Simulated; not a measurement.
# K3Ir3Ge3, PBE: a self-consistent calculation at fixed positions

Program: an electronic-structure code (development build), plane waves with its own PAW datasets. The cell is a known structure type with other elements put in, at an estimated volume. It was generated, and needn't be a real material.

## Input

Lengths are in Å, energies in eV and positions fractional. Keys for the starting density, mixing and convergence are left out.

```yaml
crystal:
  lattice:
    - [7.391373, 0.0, 0.0]
    - [-3.695687, 6.401122, 0.0]
    - [0.0, 0.0, 4.103682]
  atoms:
    - { symbol: K, position: [0.582, 0.0, 0.5] }
    - { symbol: K, position: [0.418, 0.418, 0.5] }
    - { symbol: K, position: [0.0, 0.582, 0.5] }
    - { symbol: Ir, position: [0.252, 0.0, 0.0] }
    - { symbol: Ir, position: [0.748, 0.748, 0.0] }
    - { symbol: Ir, position: [0.0, 0.252, 0.0] }
    - { symbol: Ge, position: [0.3333, 0.6667, 0.0] }
    - { symbol: Ge, position: [0.6667, 0.3333, 0.0] }
    - { symbol: Ge, position: [0.0, 0.0, 0.5] }
kpoints:
  mp_grid: { grid: [3, 3, 5], shift: [0.0, 0.0, 0.0] }
magnetization:
  spin_polarized: false
scf:
  occupations: { method: fermi_dirac }
  lower_state_search: "off"
hamiltonian:
  pseudopotentials: { kind: paw }
  xc: pbe
basis:
  ecutwfc: 420
```

## Result

- Free energy: -53299.8158 eV per cell, -5922.2018 eV per atom (its zero depends on the PAW datasets)
- Energy extrapolated to zero smearing: -53299.7204 eV per cell
- Valence electrons: 120
- k-points at the start of the run: 12
- Spin: not polarised

Electrons near each atom are the smooth valence density's integral over a sphere (radii in Å: K 1.40, Ir 1.40, Ge 1.40). The spheres may overlap, only waves up to 11 Å⁻¹ are summed, and the values aren't ionic charges.

| Atom | Electrons |
|---|---|
| K 1 | 8.00 |
| K 2 | 8.00 |
| K 3 | 8.00 |
| Ir 4 | 15.64 |
| Ir 5 | 15.64 |
| Ir 6 | 15.64 |
| Ge 7 | 12.75 |
| Ge 8 | 12.75 |
| Ge 9 | 12.79 |

Long-wave Fourier components of the smooth valence density, as its integral over the cell times exp(-iG·r), in electrons:

| h k l | d, Å | Re | Im |
|---|---|---|---|
| 0 1 0 | 6.401 | 8.95 | 0.00 |
| 1 0 0 | 6.401 | 8.95 | 0.00 |
| 1 -1 0 | 6.401 | 8.93 | 0.00 |
| 0 0 1 | 4.104 | 30.2 | 0.00 |
| 1 1 0 | 3.696 | 12.5 | -13.0 |
| 1 -2 0 | 3.696 | 12.5 | -13.0 |
| 2 -1 0 | 3.696 | 12.5 | 13.0 |
| 0 1 1 | 3.455 | -5.63 | 0.00 |
| 0 1 -1 | 3.455 | -5.63 | 0.00 |
| 1 0 1 | 3.455 | -5.63 | 0.00 |
| 1 0 -1 | 3.455 | -5.63 | 0.00 |
| 1 -1 1 | 3.455 | -5.64 | 0.00 |
| 1 -1 -1 | 3.455 | -5.64 | 0.00 |
| 0 2 0 | 3.201 | 0.28 | 0.00 |

This state isn't known to be the ground state.
